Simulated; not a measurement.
# SrO6GeBe, a composed functional: a self-consistent calculation at fixed positions

Program: an electronic-structure code (development build), plane waves with its own PAW datasets. The cell is a known structure type with other elements put in, at an estimated volume. It was generated, and needn't be a real material.

## Input

Lengths are in Å, energies in eV and positions fractional. Keys for the starting density, mixing and convergence are left out.

```yaml
crystal:
  lattice:
    - [2.362524, 4.092011, 0.0]
    - [-2.362524, 4.092011, 0.0]
    - [0.0, 0.0, 5.040582]
  atoms:
    - { symbol: Sr, position: [0.0, 0.0, 0.0] }
    - { symbol: O, position: [0.38, 0.625, 0.3111] }
    - { symbol: O, position: [0.995, 0.38, 0.3111] }
    - { symbol: O, position: [0.625, 0.995, 0.3111] }
    - { symbol: O, position: [0.995, 0.625, 0.6889] }
    - { symbol: O, position: [0.625, 0.38, 0.6889] }
    - { symbol: O, position: [0.38, 0.995, 0.6889] }
    - { symbol: Ge, position: [0.6667, 0.6666, 0.5] }
    - { symbol: Be, position: [0.3333, 0.3334, 0.5] }
kpoints:
  mp_grid: { grid: [5, 5, 4], shift: [0.0, 0.0, 0.5] }
magnetization:
  spin_polarized: false
scf:
  occupations: { method: fermi_dirac }
  lower_state_search: "off"
hamiltonian:
  pseudopotentials: { kind: paw }
  xc: { exchange: r2scan, correlation: pbesol }
basis:
  ecutwfc: 500
```

## Result

- Free energy: -11378.0079 eV per cell, -1264.2231 eV per atom (its zero depends on the PAW datasets)
- Energy extrapolated to zero smearing: -11377.8160 eV per cell
- Valence electrons: 62
- k-points at the start of the run: 30
- Spin: not polarised

Electrons near each atom are the smooth valence density's integral over a sphere (radii in Å: Sr 1.40, O 0.95, Ge 1.40, Be 1.31). The spheres may overlap, only waves up to 11 Å⁻¹ are summed, and the values aren't ionic charges.

| Atom | Electrons |
|---|---|
| Sr 1 | 8.26 |
| O 2 | 5.72 |
| O 3 | 5.72 |
| O 4 | 5.72 |
| O 5 | 5.72 |
| O 6 | 5.72 |
| O 7 | 5.72 |
| Ge 8 | 16.69 |
| Be 9 | 3.75 |

Long-wave Fourier components of the smooth valence density, as its integral over the cell times exp(-iG·r), in electrons:

| h k l | d, Å | Re | Im |
|---|---|---|---|
| 0 0 1 | 5.041 | -18.0 | 0.00 |
| 0 1 0 | 4.092 | -4.12 | 9.24 |
| 1 0 0 | 4.092 | -4.11 | 9.25 |
| 1 1 0 | 4.092 | -4.11 | -9.25 |
| 0 1 1 | 3.177 | 11.6 | -8.22 |
| 0 1 -1 | 3.177 | 11.6 | -8.22 |
| 1 0 1 | 3.177 | 11.6 | -8.22 |
| 1 0 -1 | 3.177 | 11.6 | -8.22 |
| 1 1 1 | 3.177 | 11.6 | 8.22 |
| 1 1 -1 | 3.177 | 11.6 | 8.22 |
| 0 0 2 | 2.520 | -4.42 | 0.00 |
| 1 -1 0 | 2.362 | 1.49 | -0.01 |
| 1 2 0 | 2.362 | 1.49 | 0.01 |
| 2 1 0 | 2.362 | 1.49 | 0.00 |

This state isn't known to be the ground state.
